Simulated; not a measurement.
# Cs4O8Li2W2, r2SCAN: a self-consistent calculation at fixed positions

Program: an electronic-structure code (development build), plane waves with its own PAW datasets. The cell is a known structure type with other elements put in, then strained and with its atoms displaced. It was generated, and needn't be a real material.

## Input

Lengths are in Å, energies in eV and positions fractional. Keys for the starting density, mixing and convergence are left out.

```yaml
crystal:
  lattice:
    - [6.264189, -0.013675, 0.00076]
    - [3.145787, -6.320024, -4.8e-05]
    - [-0.001016, -0.000572, -8.406209]
  atoms:
    - { symbol: Cs, position: [0.398202, 0.213028, 0.04445] }
    - { symbol: Cs, position: [0.604131, 0.792022, 0.550892] }
    - { symbol: O, position: [0.360771, 0.271571, 0.41595] }
    - { symbol: O, position: [0.630644, 0.725063, 0.920642] }
    - { symbol: O, position: [0.103421, 0.320448, 0.712831] }
    - { symbol: O, position: [0.899759, 0.676336, 0.213899] }
    - { symbol: O, position: [0.574314, 0.319841, 0.711765] }
    - { symbol: O, position: [0.429108, 0.671553, 0.21106] }
    - { symbol: Li, position: [0.798702, 0.394769, 0.818101] }
    - { symbol: Li, position: [0.204164, 0.603147, 0.321904] }
    - { symbol: Cs, position: [0.932423, 0.136796, 0.407816] }
    - { symbol: Cs, position: [0.062978, 0.863866, 0.909233] }
    - { symbol: O, position: [0.159151, 0.680754, 0.559166] }
    - { symbol: O, position: [0.835237, 0.321133, 0.057138] }
    - { symbol: W, position: [0.312481, 0.395478, 0.60588] }
    - { symbol: W, position: [0.703368, 0.599262, 0.104043] }
kpoints:
  mp_grid: { grid: [3, 3, 2], shift: [0.5, 0.5, 0.0] }
magnetization:
  spin_polarized: false
scf:
  occupations: { method: fermi_dirac }
  lower_state_search: "off"
hamiltonian:
  pseudopotentials: { kind: paw }
  xc: r2scan
basis:
  ecutwfc: 500
```

## Result

- Free energy: -48508.2697 eV per cell, -3031.7669 eV per atom (its zero depends on the PAW datasets)
- Energy extrapolated to zero smearing: -48508.0842 eV per cell
- Valence electrons: 118
- k-points at the start of the run: 10
- Spin: not polarised

Electrons near each atom are the smooth valence density's integral over a sphere (radii in Å: Cs 1.40, O 0.95, Li 1.40, W 1.40). The spheres may overlap, only waves up to 11 Å⁻¹ are summed, and the values aren't ionic charges.

| Atom | Electrons |
|---|---|
| Cs 1 | 6.69 |
| Cs 2 | 6.69 |
| O 3 | 5.78 |
| O 4 | 5.83 |
| O 5 | 5.73 |
| O 6 | 5.76 |
| O 7 | 5.85 |
| O 8 | 5.77 |
| Li 9 | 3.36 |
| Li 10 | 3.38 |
| Cs 11 | 6.69 |
| Cs 12 | 6.69 |
| O 13 | 5.74 |
| O 14 | 5.78 |
| W 15 | 14.08 |
| W 16 | 14.20 |

Long-wave Fourier components of the smooth valence density, as its integral over the cell times exp(-iG·r), in electrons:

| h k l | d, Å | Re | Im |
|---|---|---|---|
| 0 0 1 | 8.406 | 0.22 | 0.29 |
| 0 1 0 | 6.313 | -27.3 | -0.58 |
| 1 1 0 | 5.621 | -5.46 | 0.56 |
| 1 0 0 | 5.602 | -7.10 | 0.44 |
| 0 1 1 | 5.048 | 12.1 | 10.6 |
| 0 1 -1 | 5.048 | -13.2 | 9.74 |
| 1 1 -1 | 4.673 | 9.21 | -23.2 |
| 1 1 1 | 4.672 | -9.31 | -22.8 |
| 1 0 -1 | 4.662 | -8.90 | 23.9 |
| 1 0 1 | 4.661 | 9.45 | 22.6 |
| 0 0 2 | 4.203 | 8.58 | -19.4 |
| 1 2 0 | 3.501 | 15.4 | 0.11 |
| 0 1 2 | 3.499 | 6.53 | 19.9 |
| 0 1 -2 | 3.498 | 6.14 | -19.4 |

This state isn't known to be the ground state.
